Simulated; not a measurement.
# La2In2Pd4, PBE: a self-consistent calculation at fixed positions

Program: an electronic-structure code (development build), plane waves with its own PAW datasets. The cell is strained, with displaced atoms. It was generated, and needn't be a real material.

## Input

Lengths are in Å, energies in eV and positions fractional. Keys for the starting density, mixing and convergence are left out.

```yaml
crystal:
  lattice:
    - [2.440404, 4.194911, 0.017704]
    - [-2.359588, 4.148253, -0.010707]
    - [0.057219, 0.008136, 9.567606]
  atoms:
    - { symbol: La, position: [0.398621, 0.307103, 0.239853] }
    - { symbol: La, position: [0.671981, 0.73091, 0.760975] }
    - { symbol: In, position: [0.957692, 0.032286, 0.997174] }
    - { symbol: In, position: [0.956656, 0.036431, 0.481139] }
    - { symbol: Pd, position: [0.273285, 0.389969, 0.581646] }
    - { symbol: Pd, position: [0.658843, 0.645164, 0.064898] }
    - { symbol: Pd, position: [0.354425, 0.350604, 0.93488] }
    - { symbol: Pd, position: [0.73786, 0.619878, 0.373728] }
kpoints:
  mp_grid: { grid: [4, 4, 2], shift: [0.0, 0.0, 0.0] }
magnetization:
  spin_polarized: false
scf:
  occupations: { method: fermi_dirac }
  lower_state_search: "off"
hamiltonian:
  pseudopotentials: { kind: paw }
  xc: pbe
basis:
  ecutwfc: 420
```

## Result

- Free energy: -51592.5839 eV per cell, -6449.0730 eV per atom (its zero depends on the PAW datasets)
- Energy extrapolated to zero smearing: -51592.5224 eV per cell
- Valence electrons: 120
- k-points at the start of the run: 20
- Spin: not polarised

Electrons near each atom are the smooth valence density's integral over a sphere (radii in Å: La 1.40, In 1.40, Pd 1.40). The spheres may overlap, only waves up to 11 Å⁻¹ are summed, and the values aren't ionic charges.

| Atom | Electrons |
|---|---|
| La 1 | 8.23 |
| La 2 | 8.16 |
| In 3 | 11.58 |
| In 4 | 11.47 |
| Pd 5 | 17.17 |
| Pd 6 | 17.33 |
| Pd 7 | 17.32 |
| Pd 8 | 17.26 |

Long-wave Fourier components of the smooth valence density, as the integral over the cell of the density times exp(-iG·r), in electrons:

| h k l | d, Å | Re | Im |
|---|---|---|---|
| 0 0 1 | 9.567 | 5.89 | -5.04 |
| 0 0 2 | 4.784 | 34.4 | 5.04 |
| 1 0 0 | 4.195 | -9.20 | 7.66 |
| 1 1 0 | 4.171 | -12.8 | 4.78 |
| 0 1 0 | 4.125 | -22.8 | -3.34 |
| 1 0 1 | 3.858 | 4.79 | 3.34 |
| 1 0 -1 | 3.826 | -29.7 | 2.58 |
| 1 1 1 | 3.825 | -10.9 | -3.24 |
| 1 1 -1 | 3.821 | 19.2 | -1.16 |
| 0 1 -1 | 3.801 | -7.58 | -1.36 |
| 0 1 1 | 3.775 | 9.65 | 3.55 |
| 0 0 3 | 3.189 | 15.5 | 1.54 |
| 1 0 2 | 3.172 | 0.56 | -0.90 |
| 1 1 2 | 3.146 | 14.2 | 4.83 |

This state isn't known to be the ground state.
